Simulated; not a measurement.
# K4Al2F10, PBE: a self-consistent calculation at fixed positions

Program: an electronic-structure code (development build), plane waves with its own PAW datasets. The cell is a crystal's, with a point defect. It was generated, and needn't be a real material.

## Input

Lengths are in Å, energies in eV and positions fractional. Keys for the starting density, mixing and convergence are left out.

```yaml
crystal:
  lattice:
    - [5.797528, -0.041488, -0.088623]
    - [-0.041488, 5.97667, -0.056975]
    - [-0.109914, -0.070663, 7.126209]
  atoms:
    - { symbol: K, position: [0.95678, 0.505875, 0.277515] }
    - { symbol: K, position: [0.001476, 0.467723, 0.736552] }
    - { symbol: K, position: [0.521891, 0.000707, 0.286523] }
    - { symbol: K, position: [0.49849, 0.014781, 0.749274] }
    - { symbol: Al, position: [0.005174, 0.997482, 0.020066] }
    - { symbol: F, position: [0.017069, 0.007035, 0.516694] }
    - { symbol: F, position: [0.014645, 0.042093, 0.245463] }
    - { symbol: F, position: [0.991268, 0.977452, 0.744868] }
    - { symbol: F, position: [0.19739, 0.239051, 0.985316] }
    - { symbol: F, position: [0.202099, 0.260387, 0.5137] }
    - { symbol: F, position: [0.799889, 0.215117, 0.031402] }
    - { symbol: F, position: [0.778319, 0.198934, 0.482694] }
    - { symbol: F, position: [0.783224, 0.776759, 0.998756] }
    - { symbol: F, position: [0.771526, 0.71845, 0.47615] }
    - { symbol: F, position: [0.199576, 0.753511, 0.985986] }
    - { symbol: Al, position: [0.222504, 0.807813, 0.495155] }
kpoints:
  mp_grid: { grid: [3, 3, 3], shift: [0.0, 0.0, 0.0] }
magnetization:
  spin_polarized: false
scf:
  occupations: { method: fermi_dirac }
  lower_state_search: "off"
hamiltonian:
  pseudopotentials: { kind: paw }
  xc: pbe
basis:
  ecutwfc: 420
```

## Result

- Free energy: -15312.2232 eV per cell, -957.0140 eV per atom (its zero depends on the PAW datasets)
- Energy extrapolated to zero smearing: -15312.0900 eV per cell
- Valence electrons: 112
- k-points at the start of the run: 14
- Spin: not polarised

Electrons near each atom are the smooth valence density's integral over a sphere (radii in Å: K 1.40, Al 1.40, F 0.96). The spheres may overlap, only waves up to 11 Å⁻¹ are summed, and the values aren't ionic charges.

| Atom | Electrons |
|---|---|
| K 1 | 7.99 |
| K 2 | 7.93 |
| K 3 | 7.94 |
| K 4 | 7.87 |
| Al 5 | 5.03 |
| F 6 | 6.74 |
| F 7 | 6.82 |
| F 8 | 6.72 |
| F 9 | 6.75 |
| F 10 | 6.64 |
| F 11 | 6.77 |
| F 12 | 6.65 |
| F 13 | 6.74 |
| F 14 | 6.67 |
| F 15 | 6.72 |
| Al 16 | 2.53 |

Long-wave Fourier components of the smooth valence density, as the integral over the cell of the density times exp(-iG·r), in electrons:

| h k l | d, Å | Re | Im |
|---|---|---|---|
| 0 0 1 | 7.123 | -3.67 | -0.61 |
| 0 1 0 | 5.975 | 25.4 | -7.76 |
| 1 0 0 | 5.795 | 33.3 | 7.29 |
| 0 1 -1 | 4.623 | -1.75 | 4.96 |
| 1 0 -1 | 4.565 | -8.03 | -5.51 |
| 0 1 1 | 4.534 | -3.26 | 5.97 |
| 1 0 1 | 4.429 | 4.49 | -4.61 |
| 1 -1 0 | 4.191 | 0.81 | 4.84 |
| 1 1 0 | 4.130 | -10.8 | -3.23 |
| 1 1 -1 | 3.630 | 6.44 | 4.14 |
| 1 -1 -1 | 3.625 | -6.79 | -1.36 |
| 1 -1 1 | 3.599 | -5.97 | 1.56 |
| 0 0 2 | 3.561 | 14.0 | 3.42 |
| 1 1 1 | 3.519 | 0.47 | 1.90 |

This state isn't known to be the ground state.
